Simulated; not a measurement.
# ZrO2H2, r2SCAN: a self-consistent calculation at fixed positions

Program: an electronic-structure code (development build), plane waves with its own PAW datasets. The system is an isolated atom, molecule or cluster in a periodic box.

## Input

Lengths are in Å, energies in eV and positions fractional. Keys for the starting density, mixing and convergence are left out.

```yaml
crystal:
  lattice:
    - [12.537149, 0.0, 0.0]
    - [0.0, 12.537149, 0.0]
    - [0.0, 0.0, 12.537149]
  atoms:
    - { symbol: Zr, position: [0.5, 0.5, 0.5], spin: 2.0 }
    - { symbol: O, position: [0.5, 0.5, 0.673840668] }
    - { symbol: H, position: [0.5, 0.570191396, 0.706543477] }
    - { symbol: O, position: [0.5, 0.5, 0.326159332] }
    - { symbol: H, position: [0.5, 0.570191396, 0.293456523] }
kpoints:
  mp_grid: { grid: [1, 1, 1], shift: [0.0, 0.0, 0.0] }
magnetization:
  spin_polarized: true
scf:
  occupations: { method: fermi_dirac }
hamiltonian:
  pseudopotentials: { kind: paw }
  xc: r2scan
basis:
  ecutwfc: 500
```

## Result

- Free energy: -5362.0033 eV per cell, -1072.4007 eV per atom (its zero depends on the PAW datasets)
- Energy extrapolated to zero smearing: -5362.0025 eV per cell
- Valence electrons: 26
- k-points at the start of the run: 1
- Spin: collinear
- Total spin moment of the cell: about 2.0 μB

Electrons near each atom are the smooth valence density's integral over a sphere (radii in Å: Zr 1.40, O 0.95, H 0.66). The spheres may overlap, only waves up to 11 Å⁻¹ are summed, and the values aren't ionic charges. The spin moments are the program's own, from other spheres that don't overlap.

| Atom | Electrons | Spin moment, μB |
|---|---|---|
| Zr 1 | 9.79 | 0.61 |
| O 2 | 5.80 | -0.02 |
| H 3 | 1.04 | 0.00 |
| O 4 | 5.80 | -0.02 |
| H 5 | 1.04 | 0.00 |

Long-wave Fourier components of the smooth valence density, as its integral over the cell times exp(-iG·r), in electrons:

| h k l | d, Å | Re | Im |
|---|---|---|---|
| 0 0 1 | 12.537 | -17.1 | 0.00 |
| 0 1 0 | 12.537 | -25.0 | 0.65 |
| 1 0 0 | 12.537 | -25.1 | 0.00 |
| 0 1 1 | 8.865 | 16.5 | -0.25 |
| 0 1 -1 | 8.865 | 16.5 | -0.25 |
| 1 0 1 | 8.865 | 16.5 | 0.00 |
| 1 0 -1 | 8.865 | 16.5 | 0.00 |
| 1 1 0 | 8.865 | 24.2 | -0.63 |
| 1 -1 0 | 8.865 | 24.2 | 0.63 |
| 1 1 1 | 7.238 | -15.9 | 0.24 |
| 1 1 -1 | 7.238 | -15.9 | 0.24 |
| 1 -1 1 | 7.238 | -15.9 | -0.24 |
| 1 -1 -1 | 7.238 | -15.9 | -0.24 |
| 0 0 2 | 6.269 | 1.35 | 0.00 |

This state isn't known to be the ground state.
